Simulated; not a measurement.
# SeClK3, a composed functional: a self-consistent calculation at fixed positions

Program: an electronic-structure code (development build), plane waves with its own PAW datasets. The cell is a known structure type with other elements put in, then strained and with its atoms displaced. It was generated, and needn't be a real material.

## Input

Lengths are in Å, energies in eV and positions fractional. Keys for the starting density, mixing and convergence are left out.

```yaml
crystal:
  lattice:
    - [5.207938, 0.204496, -0.036611]
    - [0.204496, 5.139478, -0.252515]
    - [-0.036611, -0.252515, 5.124002]
  atoms:
    - { symbol: Se, position: [0.003518, 0.994117, 0.989714] }
    - { symbol: Cl, position: [0.495001, 0.497922, 0.502066] }
    - { symbol: K, position: [0.509082, 0.010053, 0.988959] }
    - { symbol: K, position: [0.000488, 0.484229, 0.997495] }
    - { symbol: K, position: [0.98996, 0.994247, 0.507112] }
kpoints:
  mp_grid: { grid: [2, 2, 2], shift: [0, 0, 0] }
magnetization:
  spin_polarized: false
scf:
  occupations: { method: fermi_dirac }
hamiltonian:
  pseudopotentials: { kind: paw }
  xc: { exchange: pbe, correlation: pbe, exx: { coeff: 0.397 } }
basis:
  ecutwfc: 420
```

## Result

The hybrid ran on the mesh above. Its free energy and density were then corrected to a 4×4×4 mesh, by adding the change that a PBE run showed between the two meshes.

- Free energy: -11173.7176 eV per cell, -2234.7435 eV per atom (its zero depends on the PAW datasets)
- Valence electrons: 50
- k-points at the start of the run: 8
- Spin: not polarised

Electrons near each atom are the smooth valence density's integral over a sphere (radii in Å: Se 1.40, Cl 1.28, K 1.40). The spheres may overlap, only waves up to 11 Å⁻¹ are summed, and the values aren't ionic charges.

| Atom | Electrons |
|---|---|
| Se 1 | 15.61 |
| Cl 2 | 6.21 |
| K 3 | 8.06 |
| K 4 | 8.10 |
| K 5 | 8.10 |

Long-wave Fourier components of the smooth valence density, as its integral over the cell times exp(-iG·r), in electrons:

| h k l | d, Å | Re | Im |
|---|---|---|---|
| 1 0 0 | 5.196 | 15.7 | 0.32 |
| 0 1 0 | 5.109 | 15.6 | -0.42 |
| 0 0 1 | 5.105 | 15.6 | 1.90 |
| 0 1 -1 | 3.801 | 11.5 | -2.01 |
| 1 1 0 | 3.794 | 11.5 | 1.15 |
| 1 0 -1 | 3.657 | 11.2 | -0.88 |
| 1 0 1 | 3.626 | 11.1 | 0.49 |
| 1 -1 0 | 3.509 | 10.9 | 0.05 |
| 0 1 1 | 3.447 | 10.7 | 0.66 |
| 1 1 -1 | 3.166 | -8.19 | -0.96 |
| 1 -1 1 | 2.978 | -7.65 | 0.18 |
| 1 1 1 | 2.937 | -7.51 | 0.17 |
| 1 -1 -1 | 2.812 | -7.04 | -0.87 |
| 2 0 0 | 2.598 | 25.7 | -0.20 |

This state isn't known to be the ground state.
